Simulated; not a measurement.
# Al2P2O8, PBE: a self-consistent calculation at fixed positions

Program: an electronic-structure code (development build), plane waves with its own PAW datasets. The cell is a slab in vacuum. It was generated, and needn't be a real material.

## Input

Lengths are in Å, energies in eV and positions fractional. Keys for the starting density, mixing and convergence are left out.

```yaml
crystal:
  lattice:
    - [4.56428, 0.0, 0.0]
    - [-0.047542, -5.801043, 0.0]
    - [0.0, 0.0, 15.531258]
  atoms:
    - { symbol: Al, position: [0.821477, 0.987674, 0.154749] }
    - { symbol: Al, position: [0.859731, 0.498607, 0.134224] }
    - { symbol: P, position: [0.359583, 0.760315, 0.040354] }
    - { symbol: P, position: [0.34248, 0.226495, 0.236215] }
    - { symbol: O, position: [0.969955, 0.747518, 0.206948] }
    - { symbol: O, position: [0.706718, 0.26823, 0.062388] }
    - { symbol: O, position: [0.035274, 0.264427, 0.185571] }
    - { symbol: O, position: [0.656985, 0.757453, 0.077469] }
    - { symbol: O, position: [0.495305, 0.001174, 0.204149] }
    - { symbol: O, position: [0.144133, 0.498701, 0.052384] }
    - { symbol: O, position: [0.135958, 0.965983, 0.067033] }
    - { symbol: O, position: [0.491799, 0.461603, 0.207846] }
kpoints:
  mp_grid: { grid: [4, 3, 1], shift: [0.0, 0.0, 0.0] }
magnetization:
  spin_polarized: false
scf:
  occupations: { method: fermi_dirac }
  lower_state_search: "off"
hamiltonian:
  pseudopotentials: { kind: paw }
  xc: pbe
basis:
  ecutwfc: 420
```

## Result

- Free energy: -7124.3951 eV per cell, -593.6996 eV per atom (its zero depends on the PAW datasets)
- Energy extrapolated to zero smearing: -7124.2950 eV per cell
- Valence electrons: 64
- k-points at the start of the run: 7
- Spin: not polarised

Electrons near each atom are the smooth valence density's integral over a sphere (radii in Å: Al 1.40, P 1.39, O 0.95). The spheres may overlap, only waves up to 11 Å⁻¹ are summed, and the values aren't ionic charges.

| Atom | Electrons |
|---|---|
| Al 1 | 4.22 |
| Al 2 | 4.03 |
| P 3 | 7.04 |
| P 4 | 7.44 |
| O 5 | 5.68 |
| O 6 | 5.47 |
| O 7 | 5.93 |
| O 8 | 6.00 |
| O 9 | 5.93 |
| O 10 | 5.63 |
| O 11 | 5.73 |
| O 12 | 5.77 |

Long-wave Fourier components of the smooth valence density, as its integral over the cell times exp(-iG·r), in electrons:

| h k l | d, Å | Re | Im |
|---|---|---|---|
| 0 0 1 | 15.531 | 37.4 | -42.3 |
| 0 0 2 | 7.766 | -4.56 | -36.9 |
| 0 1 0 | 5.801 | -0.31 | -0.04 |
| 0 1 1 | 5.434 | -2.90 | 2.07 |
| 0 1 -1 | 5.434 | 1.58 | 3.04 |
| 0 0 3 | 5.177 | -11.0 | -7.41 |
| 0 1 2 | 4.647 | -0.48 | 4.80 |
| 0 1 -2 | 4.647 | -1.93 | 5.59 |
| 1 0 0 | 4.564 | 0.34 | -1.72 |
| 1 0 1 | 4.379 | 1.25 | 0.43 |
| 1 0 -1 | 4.379 | 2.74 | -1.08 |
| 1 0 2 | 3.935 | 4.31 | -1.66 |
| 1 0 -2 | 3.935 | 1.49 | 2.39 |
| 0 0 4 | 3.883 | 7.60 | -1.41 |

This state isn't known to be the ground state.
